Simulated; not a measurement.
# Ir31Mg, r2SCAN: a self-consistent calculation at fixed positions

Program: an electronic-structure code (development build), plane waves with its own PAW datasets. The cell is a crystal's, with a point defect. It was generated, and needn't be a real material.

## Input

Lengths are in Å, energies in eV and positions fractional. Keys for the starting density, mixing and convergence are left out.

```yaml
crystal:
  lattice:
    - [4.252942, 2.427219, -0.02389]
    - [-5.574604, 9.542622, -0.068294]
    - [-0.011075, -0.070464, 9.235075]
  atoms:
    - { symbol: Ir, position: [0.182921, 0.377673, 0.122559] }
    - { symbol: Ir, position: [0.158304, 0.362647, 0.625754] }
    - { symbol: Ir, position: [0.187421, 0.64397, 0.133254] }
    - { symbol: Ir, position: [0.195192, 0.630974, 0.623496] }
    - { symbol: Ir, position: [0.152685, 0.874026, 0.1324] }
    - { symbol: Ir, position: [0.154629, 0.897928, 0.623646] }
    - { symbol: Mg, position: [0.154044, 0.129458, 0.111134] }
    - { symbol: Ir, position: [0.159877, 0.122117, 0.626009] }
    - { symbol: Ir, position: [0.64985, 0.760755, 0.126631] }
    - { symbol: Ir, position: [0.665561, 0.744982, 0.637949] }
    - { symbol: Ir, position: [0.679043, 0.995608, 0.129047] }
    - { symbol: Ir, position: [0.68256, 0.988484, 0.621302] }
    - { symbol: Ir, position: [0.709948, 0.262963, 0.133117] }
    - { symbol: Ir, position: [0.673565, 0.243245, 0.608376] }
    - { symbol: Ir, position: [0.643492, 0.511382, 0.105986] }
    - { symbol: Ir, position: [0.674308, 0.506918, 0.641123] }
    - { symbol: Ir, position: [0.367166, 0.514579, 0.376246] }
    - { symbol: Ir, position: [0.346314, 0.511429, 0.866554] }
    - { symbol: Ir, position: [0.304075, 0.753133, 0.393092] }
    - { symbol: Ir, position: [0.342364, 0.744538, 0.85091] }
    - { symbol: Ir, position: [0.344297, 0.00662, 0.364704] }
    - { symbol: Ir, position: [0.315731, 0.983167, 0.857368] }
    - { symbol: Ir, position: [0.379326, 0.27087, 0.386289] }
    - { symbol: Ir, position: [0.342919, 0.240095, 0.875237] }
    - { symbol: Ir, position: [0.815993, 0.885762, 0.384827] }
    - { symbol: Ir, position: [0.840293, 0.884732, 0.893312] }
    - { symbol: Ir, position: [0.865973, 0.1249, 0.379434] }
    - { symbol: Ir, position: [0.845422, 0.139124, 0.857767] }
    - { symbol: Ir, position: [0.831555, 0.351473, 0.383993] }
    - { symbol: Ir, position: [0.821128, 0.37623, 0.883949] }
    - { symbol: Ir, position: [0.809679, 0.63572, 0.359421] }
    - { symbol: Ir, position: [0.811634, 0.605404, 0.894624] }
kpoints:
  mp_grid: { grid: [4, 2, 2], shift: [0.5, 0.0, 0.5] }
magnetization:
  spin_polarized: false
scf:
  occupations: { method: fermi_dirac }
  lower_state_search: "off"
hamiltonian:
  pseudopotentials: { kind: paw }
  xc: r2scan
basis:
  ecutwfc: 500
```

## Result

- Free energy: -372325.7992 eV per cell, -11635.1812 eV per atom (its zero depends on the PAW datasets)
- Energy extrapolated to zero smearing: -372325.1422 eV per cell
- Valence electrons: 537
- k-points at the start of the run: 8
- Spin: not polarised

Electrons near each atom are the smooth valence density's integral over a sphere (radii in Å: Ir 1.40, Mg 1.40). The spheres may overlap, only waves up to 11 Å⁻¹ are summed, and the values aren't ionic charges.

| Atom | Electrons |
|---|---|
| Ir 1 | 15.87 |
| Ir 2 | 15.92 |
| Ir 3 | 15.99 |
| Ir 4 | 16.05 |
| Ir 5 | 16.02 |
| Ir 6 | 16.22 |
| Mg 7 | 9.30 |
| Ir 8 | 16.15 |
| Ir 9 | 16.06 |
| Ir 10 | 16.01 |
| Ir 11 | 15.98 |
| Ir 12 | 16.10 |
| Ir 13 | 15.99 |
| Ir 14 | 16.13 |
| Ir 15 | 16.18 |
| Ir 16 | 15.95 |
| Ir 17 | 15.95 |
| Ir 18 | 16.11 |
| Ir 19 | 16.01 |
| Ir 20 | 16.08 |
| Ir 21 | 15.95 |
| Ir 22 | 16.06 |
| Ir 23 | 16.17 |
| Ir 24 | 15.92 |
| Ir 25 | 16.06 |
| Ir 26 | 15.97 |
| Ir 27 | 16.10 |
| Ir 28 | 15.99 |
| Ir 29 | 16.21 |
| Ir 30 | 16.06 |
| Ir 31 | 15.92 |
| Ir 32 | 16.22 |

Long-wave Fourier components of the smooth valence density, as its integral over the cell times exp(-iG·r), in electrons:

| h k l | d, Å | Re | Im |
|---|---|---|---|
| 0 1 0 | 11.050 | -0.38 | 6.67 |
| 0 0 1 | 9.234 | -7.63 | 8.26 |
| 0 1 -1 | 7.129 | -16.1 | 5.17 |
| 0 1 1 | 7.043 | -6.71 | 9.05 |
| 0 2 0 | 5.525 | -3.58 | 5.53 |
| 1 0 0 | 4.896 | -7.49 | 10.2 |
| 0 2 -1 | 4.767 | -1.70 | -1.95 |
| 0 2 1 | 4.716 | 14.3 | 12.5 |
| 0 0 2 | 4.617 | 0.12 | 3.22 |
| 1 -1 0 | 4.494 | 7.53 | 10.7 |
| 1 1 0 | 4.460 | 27.7 | -8.55 |
| 1 0 -1 | 4.344 | -6.74 | 4.06 |
| 1 0 1 | 4.308 | 7.83 | 7.27 |
| 0 1 -2 | 4.279 | -11.1 | -6.46 |

This state isn't known to be the ground state.
